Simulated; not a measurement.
# Cu4S2O10, r2SCAN: a self-consistent calculation at fixed positions

Program: an electronic-structure code (development build), plane waves with its own PAW datasets. The cell is strained, with displaced atoms. It was generated, and needn't be a real material.

## Input

Lengths are in Å, energies in eV and positions fractional. Keys for the starting density, mixing and convergence are left out.

```yaml
crystal:
  lattice:
    - [4.632524, 3.080989, 0.073351]
    - [4.681656, -3.153843, -0.069351]
    - [-0.573204, -3.258515, -6.474438]
  atoms:
    - { symbol: Cu, position: [0.505831, 0.999393, 0.000891], spin: 1.0 }
    - { symbol: Cu, position: [0.993958, 0.508005, 0.996853], spin: 1.0 }
    - { symbol: Cu, position: [0.859193, 0.064365, 0.783431], spin: -1.0 }
    - { symbol: Cu, position: [0.141258, 0.935112, 0.208723], spin: -1.0 }
    - { symbol: S, position: [0.295633, 0.59932, 0.687108] }
    - { symbol: S, position: [0.715651, 0.39027, 0.320675] }
    - { symbol: O, position: [0.476815, 0.695419, 0.779455] }
    - { symbol: O, position: [0.521376, 0.29758, 0.222704] }
    - { symbol: O, position: [0.830004, 0.305971, 0.536974] }
    - { symbol: O, position: [0.167322, 0.698798, 0.461975] }
    - { symbol: O, position: [0.12989, 0.149088, 0.98042] }
    - { symbol: O, position: [0.877325, 0.839798, 0.021939] }
    - { symbol: O, position: [0.431169, 0.302444, 0.751015] }
    - { symbol: O, position: [0.947142, 0.319192, 0.251859] }
    - { symbol: O, position: [0.556548, 0.690614, 0.245715] }
    - { symbol: O, position: [0.042627, 0.683735, 0.740491] }
kpoints:
  mp_grid: { grid: [4, 4, 3], shift: [0.0, 0.5, 0.5] }
magnetization:
  spin_polarized: true
scf:
  occupations: { method: fermi_dirac }
hamiltonian:
  pseudopotentials: { kind: paw }
  xc: r2scan
basis:
  ecutwfc: 500
```

## Result

- Free energy: -34012.8658 eV per cell, -2125.8041 eV per atom (its zero depends on the PAW datasets)
- Energy extrapolated to zero smearing: -34012.8620 eV per cell
- Valence electrons: 148
- k-points at the start of the run: 24
- Spin: collinear
- Total spin moment of the cell: about 0.0 μB

Electrons near each atom are the smooth valence density's integral over a sphere (radii in Å: Cu 1.40, S 1.32, O 0.95). The spheres may overlap, only waves up to 11 Å⁻¹ are summed, and the values aren't ionic charges. The spin moments are the program's own, from other spheres that don't overlap.

| Atom | Electrons | Spin moment, μB |
|---|---|---|
| Cu 1 | 18.96 | 0.64 |
| Cu 2 | 18.97 | 0.63 |
| Cu 3 | 18.90 | -0.64 |
| Cu 4 | 19.04 | -0.63 |
| S 5 | 10.95 | 0.00 |
| S 6 | 11.04 | 0.00 |
| O 7 | 6.11 | 0.01 |
| O 8 | 6.04 | 0.01 |
| O 9 | 6.13 | -0.01 |
| O 10 | 6.05 | -0.01 |
| O 11 | 5.80 | -0.05 |
| O 12 | 5.83 | -0.03 |
| O 13 | 6.06 | 0.02 |
| O 14 | 6.01 | 0.01 |
| O 15 | 6.05 | 0.02 |
| O 16 | 5.96 | 0.02 |

Long-wave Fourier components of the smooth valence density, as its integral over the cell times exp(-iG·r), in electrons:

| h k l | d, Å | Re | Im |
|---|---|---|---|
| 0 0 1 | 6.398 | 41.5 | 0.35 |
| 1 0 -1 | 4.911 | 16.3 | -0.24 |
| 0 1 0 | 4.857 | 15.5 | 0.93 |
| 0 1 1 | 4.808 | 20.9 | 1.13 |
| 1 1 0 | 4.636 | 10.2 | 0.77 |
| 1 0 0 | 4.616 | 21.6 | 1.02 |
| 1 1 -1 | 3.934 | -8.85 | 0.69 |
| 1 1 1 | 3.597 | -58.6 | -0.52 |
| 1 0 -2 | 3.433 | 11.9 | 1.16 |
| 0 1 -1 | 3.327 | 13.0 | 1.56 |
| 0 1 2 | 3.279 | -6.01 | -0.44 |
| 0 0 2 | 3.199 | -10.0 | -1.29 |
| 1 0 1 | 3.143 | -6.61 | 0.83 |
| 1 -1 -1 | 3.115 | 18.9 | -2.03 |

This state isn't known to be the ground state.
